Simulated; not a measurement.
# YRe2Si2, PBE: a self-consistent calculation at fixed positions

Program: an electronic-structure code (development build), plane waves with its own PAW datasets. The cell is a known structure type with other elements put in, then strained and with its atoms displaced. It was generated, and needn't be a real material.

## Input

Lengths are in Å, energies in eV and positions fractional. Keys for the starting density, mixing and convergence are left out.

```yaml
crystal:
  lattice:
    - [0.02693, 4.05058, 0.01718]
    - [4.092072, 0.02693, 0.02987]
    - [2.022974, 2.017747, -5.010432]
  atoms:
    - { symbol: "Y", position: [0.966793, 0.062935, 0.97174] }
    - { symbol: Re, position: [0.77728, 0.239408, 0.518641] }
    - { symbol: Re, position: [0.200322, 0.711835, 0.560622] }
    - { symbol: Si, position: [0.357359, 0.387967, 0.249932] }
    - { symbol: Si, position: [0.616178, 0.701417, 0.773119] }
kpoints:
  mp_grid: { grid: [5, 5, 4], shift: [0.5, 0.5, 0.5] }
magnetization:
  spin_polarized: false
scf:
  occupations: { method: methfessel_paxton, width: 0.021 }
  lower_state_search: "off"
hamiltonian:
  pseudopotentials: { kind: paw }
  xc: pbe
basis:
  ecutwfc: 420
```

## Result

- Free energy: -26856.4820 eV per cell, -5371.2964 eV per atom (its zero depends on the PAW datasets)
- Energy extrapolated to zero smearing: -26856.4820 eV per cell
- Valence electrons: 49
- k-points at the start of the run: 50
- Spin: not polarised

Electrons near each atom are the smooth valence density's integral over a sphere (radii in Å: Y 1.40, Re 1.40, Si 1.40). The spheres may overlap, only waves up to 11 Å⁻¹ are summed, and the values aren't ionic charges.

| Atom | Electrons |
|---|---|
| Y 1 | 9.06 |
| Re 2 | 14.13 |
| Re 3 | 14.03 |
| Si 4 | 3.95 |
| Si 5 | 4.62 |

Long-wave Fourier components of the smooth valence density, as its integral over the cell times exp(-iG·r), in electrons:

| h k l | d, Å | Re | Im |
|---|---|---|---|
| 0 0 1 | 5.033 | -14.7 | 7.35 |
| 0 1 0 | 3.810 | 2.46 | -2.30 |
| 0 1 1 | 3.771 | 2.53 | -0.24 |
| 1 0 0 | 3.768 | 8.94 | 1.56 |
| 1 0 1 | 3.747 | 1.12 | 2.90 |
| 1 1 1 | 2.897 | -8.71 | -0.21 |
| 1 -1 0 | 2.860 | -9.55 | 4.92 |
| 0 1 -1 | 2.613 | 7.57 | -1.45 |
| 1 0 -1 | 2.595 | 0.47 | -1.34 |
| 0 1 2 | 2.576 | 7.12 | -1.31 |
| 1 0 2 | 2.574 | 4.19 | 2.38 |
| 1 1 0 | 2.529 | 16.0 | 2.11 |
| 0 0 2 | 2.517 | 13.8 | -4.51 |
| 1 1 2 | 2.494 | 17.1 | -3.01 |

This state isn't known to be the ground state.
